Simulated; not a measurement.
# Ga2O8Li6, PBE: a self-consistent calculation at fixed positions

Program: an electronic-structure code (development build), plane waves with its own PAW datasets. The cell is a known structure type with other elements put in, then strained and with its atoms displaced. It was generated, and needn't be a real material.

## Input

Lengths are in Å, energies in eV and positions fractional. Keys for the starting density, mixing and convergence are left out.

```yaml
crystal:
  lattice:
    - [5.430347, 0.056688, 0.012709]
    - [0.064999, 5.825609, 0.058858]
    - [-1.848942, 0.028802, 4.613965]
  atoms:
    - { symbol: Ga, position: [0.23235, 0.918931, 0.985529] }
    - { symbol: Ga, position: [0.737259, 0.146619, 0.039543] }
    - { symbol: O, position: [0.013478, 0.65164, 0.709647] }
    - { symbol: O, position: [0.50584, 0.611031, 0.285626] }
    - { symbol: O, position: [0.957256, 0.389547, 0.278146] }
    - { symbol: O, position: [0.510765, 0.378837, 0.703475] }
    - { symbol: O, position: [0.500583, 0.166696, 0.250456] }
    - { symbol: O, position: [0.955853, 0.130334, 0.749237] }
    - { symbol: O, position: [0.489048, 0.875956, 0.74243] }
    - { symbol: O, position: [0.028914, 0.893414, 0.251831] }
    - { symbol: Li, position: [0.775251, 0.592516, 0.961281] }
    - { symbol: Li, position: [0.247762, 0.459665, 0.017058] }
    - { symbol: Li, position: [0.772428, 0.813576, 0.522735] }
    - { symbol: Li, position: [0.284742, 0.175345, 0.502986] }
    - { symbol: Li, position: [0.751297, 0.457756, 0.483284] }
    - { symbol: Li, position: [0.221134, 0.545257, 0.481866] }
kpoints:
  mp_grid: { grid: [4, 3, 4], shift: [0.0, 0.5, 0.5] }
magnetization:
  spin_polarized: false
scf:
  occupations: { method: fermi_dirac }
  lower_state_search: "off"
hamiltonian:
  pseudopotentials: { kind: paw }
  xc: pbe
basis:
  ecutwfc: 420
```

## Result

- Free energy: -13333.4943 eV per cell, -833.3434 eV per atom (its zero depends on the PAW datasets)
- Energy extrapolated to zero smearing: -13333.2543 eV per cell
- Valence electrons: 92
- k-points at the start of the run: 24
- Spin: not polarised

Electrons near each atom are the smooth valence density's integral over a sphere (radii in Å: Ga 1.40, O 0.95, Li 1.40). The spheres may overlap, only waves up to 11 Å⁻¹ are summed, and the values aren't ionic charges.

| Atom | Electrons |
|---|---|
| Ga 1 | 12.30 |
| Ga 2 | 12.43 |
| O 3 | 5.66 |
| O 4 | 5.55 |
| O 5 | 5.66 |
| O 6 | 5.57 |
| O 7 | 5.56 |
| O 8 | 5.51 |
| O 9 | 5.45 |
| O 10 | 5.52 |
| Li 11 | 3.47 |
| Li 12 | 3.73 |
| Li 13 | 4.61 |
| Li 14 | 3.88 |
| Li 15 | 5.36 |
| Li 16 | 4.54 |

Long-wave Fourier components of the smooth valence density, as its integral over the cell times exp(-iG·r), in electrons:

| h k l | d, Å | Re | Im |
|---|---|---|---|
| 0 1 0 | 5.824 | 8.59 | -3.45 |
| 1 0 0 | 5.044 | 0.60 | 1.82 |
| 0 0 1 | 4.618 | 10.9 | -1.66 |
| 1 0 -1 | 4.286 | -0.99 | -1.13 |
| 1 1 0 | 3.866 | 13.3 | 0.06 |
| 1 -1 0 | 3.762 | -9.96 | -7.45 |
| 0 1 1 | 3.655 | 11.2 | -1.17 |
| 0 1 -1 | 3.583 | 20.5 | -4.11 |
| 1 1 -1 | 3.459 | 11.9 | 0.35 |
| 1 -1 -1 | 3.445 | -11.7 | -2.66 |
| 0 2 0 | 2.912 | 4.36 | -1.37 |
| 1 0 1 | 2.911 | 2.71 | -0.14 |
| 2 0 -1 | 2.667 | -15.2 | -4.43 |
| 1 1 1 | 2.635 | 12.3 | -3.83 |

This state isn't known to be the ground state.
